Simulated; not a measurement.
# Br2O2Sc2, PBEsol: a self-consistent calculation at fixed positions

Program: an electronic-structure code (development build), plane waves with its own PAW datasets. The cell is strained, with displaced atoms. It was generated, and needn't be a real material.

## Input

Lengths are in Å, energies in eV and positions fractional. Keys for the starting density, mixing and convergence are left out.

```yaml
crystal:
  lattice:
    - [3.532748, 0.005943, -0.00811]
    - [0.006619, 3.908692, -0.006078]
    - [-0.019871, -0.013372, 8.623674]
  atoms:
    - { symbol: Br, position: [0.270536, 0.271497, 0.157543] }
    - { symbol: Br, position: [0.733057, 0.736071, 0.83089] }
    - { symbol: O, position: [0.748729, 0.787321, 0.469776] }
    - { symbol: O, position: [0.226698, 0.248669, 0.530351] }
    - { symbol: Sc, position: [0.760537, 0.283661, 0.401498] }
    - { symbol: Sc, position: [0.242211, 0.746006, 0.599987] }
kpoints:
  mp_grid: { grid: [5, 5, 2], shift: [0.0, 0.5, 0.5] }
magnetization:
  spin_polarized: false
scf:
  occupations: { method: fermi_dirac }
  lower_state_search: "off"
hamiltonian:
  pseudopotentials: { kind: paw }
  xc: pbesol
basis:
  ecutwfc: 420
```

## Result

- Free energy: -10828.9199 eV per cell, -1804.8200 eV per atom (its zero depends on the PAW datasets)
- Energy extrapolated to zero smearing: -10828.9199 eV per cell
- Valence electrons: 48
- k-points at the start of the run: 25
- Spin: not polarised

Electrons near each atom are the smooth valence density's integral over a sphere (radii in Å: Br 1.40, O 0.95, Sc 1.40). The spheres may overlap, only waves up to 11 Å⁻¹ are summed, and the values aren't ionic charges.

| Atom | Electrons |
|---|---|
| Br 1 | 6.07 |
| Br 2 | 6.10 |
| O 3 | 5.77 |
| O 4 | 5.78 |
| Sc 5 | 10.06 |
| Sc 6 | 10.05 |

Long-wave Fourier components of the smooth valence density, as the integral over the cell of the density times exp(-iG·r), in electrons:

| h k l | d, Å | Re | Im |
|---|---|---|---|
| 0 0 1 | 8.624 | -21.1 | 0.30 |
| 0 0 2 | 4.312 | 10.6 | -0.40 |
| 0 1 0 | 3.909 | -1.47 | 0.06 |
| 0 1 -1 | 3.564 | 12.6 | -0.87 |
| 0 1 1 | 3.556 | -13.0 | 0.50 |
| 1 0 0 | 3.533 | 0.62 | 0.06 |
| 1 0 -1 | 3.274 | -5.56 | -0.42 |
| 1 0 1 | 3.264 | 2.20 | -0.16 |
| 0 1 -2 | 2.900 | -2.88 | 0.04 |
| 0 1 2 | 2.891 | 4.47 | -1.08 |
| 0 0 3 | 2.874 | -9.16 | -0.62 |
| 1 0 -2 | 2.739 | 19.3 | -0.06 |
| 1 0 2 | 2.727 | -17.1 | -0.25 |
| 1 1 0 | 2.625 | -1.29 | -0.69 |

This state isn't known to be the ground state.
